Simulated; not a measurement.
# GaC2N, r2SCAN: a self-consistent calculation at fixed positions

Program: an electronic-structure code (development build), plane waves with its own PAW datasets. The cell is disordered. It was generated, and needn't be a real material.

## Input

Lengths are in Å, energies in eV and positions fractional. Keys for the starting density, mixing and convergence are left out.

```yaml
crystal:
  lattice:
    - [3.023335, -0.326967, 0.046723]
    - [-0.092744, 3.1595, -0.308492]
    - [-0.568559, -0.25856, 3.363575]
  atoms:
    - { symbol: Ga, position: [0.648224, 0.081039, 0.261226] }
    - { symbol: C, position: [0.246198, 0.556811, 0.438425] }
    - { symbol: C, position: [0.173239, 0.060337, 0.736224] }
    - { symbol: "N", position: [0.041337, 0.57308, 0.921894] }
kpoints:
  mp_grid: { grid: [6, 6, 5], shift: [0.0, 0.5, 0.5] }
magnetization:
  spin_polarized: false
scf:
  occupations: { method: fermi_dirac, width: 0.0296 }
  lower_state_search: "off"
hamiltonian:
  pseudopotentials: { kind: paw }
  xc: r2scan
basis:
  ecutwfc: 500
```

## Result

- Free energy: -4668.0080 eV per cell, -1167.0020 eV per atom (its zero depends on the PAW datasets)
- Energy extrapolated to zero smearing: -4668.0059 eV per cell
- Valence electrons: 26
- k-points at the start of the run: 90
- Spin: not polarised

Electrons near each atom are the smooth valence density's integral over a sphere (radii in Å: Ga 1.40, C 1.06, N 1.02). The spheres may overlap, only waves up to 11 Å⁻¹ are summed, and the values aren't ionic charges.

| Atom | Electrons |
|---|---|
| Ga 1 | 12.67 |
| C 2 | 3.84 |
| C 3 | 3.83 |
| N 4 | 4.89 |

Long-wave Fourier components of the smooth valence density, as its integral over the cell times exp(-iG·r), in electrons:

| h k l | d, Å | Re | Im |
|---|---|---|---|
| 0 0 1 | 3.325 | -0.12 | -6.27 |
| 0 1 0 | 3.089 | 4.92 | -3.06 |
| 1 0 0 | 2.969 | -1.24 | 2.25 |
| 0 1 -1 | 2.512 | 2.36 | 6.78 |
| 1 0 -1 | 2.428 | -4.99 | -6.07 |
| 1 -1 0 | 2.342 | -8.93 | 3.07 |
| 0 1 1 | 2.076 | -4.49 | -4.77 |
| 1 0 1 | 2.050 | 8.41 | 5.99 |
| 1 1 0 | 1.983 | -1.93 | 8.04 |
| 1 -1 1 | 1.924 | 3.05 | 4.72 |
| 1 1 -1 | 1.912 | -9.07 | -0.34 |
| 1 -1 -1 | 1.906 | -4.98 | -7.60 |
| 0 0 2 | 1.663 | -5.16 | 2.57 |
| 0 1 -2 | 1.595 | -6.30 | 4.28 |

This state isn't known to be the ground state.
